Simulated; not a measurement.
# Eu2B12, r2SCAN: a self-consistent calculation at fixed positions

Program: an electronic-structure code (development build), plane waves with its own PAW datasets. The cell is a slab in vacuum. It was generated, and needn't be a real material.

## Input

Lengths are in Å, energies in eV and positions fractional. Keys for the starting density, mixing and convergence are left out.

```yaml
crystal:
  lattice:
    - [4.120813, 0.0, 0.0]
    - [0.097266, 4.156428, 0.0]
    - [0.0, 0.0, 24.21306799]
  atoms:
    - { symbol: Eu, position: [0.993919, 0.005766, 0.38849651] }
    - { symbol: Eu, position: [0.028875, 0.992432, 0.55807332] }
    - { symbol: B, position: [0.542805, 0.195658, 0.47421282] }
    - { symbol: B, position: [0.54539, 0.181696, 0.6482938] }
    - { symbol: B, position: [0.488843, 0.498382, 0.41921643] }
    - { symbol: B, position: [0.532018, 0.479031, 0.5942097] }
    - { symbol: B, position: [0.509019, 0.794588, 0.46889071] }
    - { symbol: B, position: [0.530198, 0.773686, 0.64892087] }
    - { symbol: B, position: [0.490936, 0.487599, 0.3510501] }
    - { symbol: B, position: [0.536438, 0.482283, 0.52947703] }
    - { symbol: B, position: [0.212714, 0.491463, 0.4673673] }
    - { symbol: B, position: [0.231278, 0.48466, 0.6465875] }
    - { symbol: B, position: [0.802781, 0.496092, 0.47412718] }
    - { symbol: B, position: [0.835946, 0.470435, 0.6489499] }
kpoints:
  mp_grid: { grid: [5, 4, 1], shift: [0.0, 0.5, 0.0] }
magnetization:
  spin_polarized: false
scf:
  occupations: { method: gaussian, width: 0.013 }
hamiltonian:
  pseudopotentials: { kind: paw }
  xc: r2scan
efield:
  axis: 3
  dipole_correction: true
basis:
  ecutwfc: 500
```

## Result

- Free energy: -19422.5606 eV per cell, -1387.3258 eV per atom (its zero depends on the PAW datasets)
- Energy extrapolated to zero smearing: -19422.5605 eV per cell
- Valence electrons: 70
- k-points at the start of the run: 10
- Spin: not polarised

Electrons near each atom are the smooth valence density's integral over a sphere (radii in Å: Eu 1.40, B 1.15). The spheres may overlap, only waves up to 11 Å⁻¹ are summed, and the values aren't ionic charges.

| Atom | Electrons |
|---|---|
| Eu 1 | 14.61 |
| Eu 2 | 14.62 |
| B 3 | 3.53 |
| B 4 | 3.20 |
| B 5 | 3.63 |
| B 6 | 3.53 |
| B 7 | 3.49 |
| B 8 | 3.18 |
| B 9 | 2.50 |
| B 10 | 3.42 |
| B 11 | 3.47 |
| B 12 | 3.27 |
| B 13 | 3.63 |
| B 14 | 3.28 |

Long-wave Fourier components of the smooth valence density, as the integral over the cell of the density times exp(-iG·r), in electrons:

| h k l | d, Å | Re | Im |
|---|---|---|---|
| 0 0 1 | 24.213 | -56.9 | 0.92 |
| 0 0 2 | 12.107 | 26.5 | -0.28 |
| 0 0 3 | 8.071 | 2.29 | -0.98 |
| 0 0 4 | 6.053 | -15.6 | 0.08 |
| 0 0 5 | 4.843 | 13.3 | 4.32 |
| 0 1 0 | 4.156 | 10.4 | -1.10 |
| 1 0 0 | 4.120 | 10.5 | 0.14 |
| 0 1 1 | 4.096 | -9.49 | -3.18 |
| 0 1 -1 | 4.096 | -9.28 | 4.67 |
| 1 0 1 | 4.061 | -9.31 | -3.67 |
| 1 0 -1 | 4.061 | -9.45 | 3.88 |
| 0 0 6 | 4.035 | -4.58 | -9.89 |
| 0 1 2 | 3.931 | 6.21 | 4.28 |
| 0 1 -2 | 3.931 | 5.79 | -4.22 |

This state isn't known to be the ground state. Spin polarisation was switched off, and a magnetic state may lie much lower.
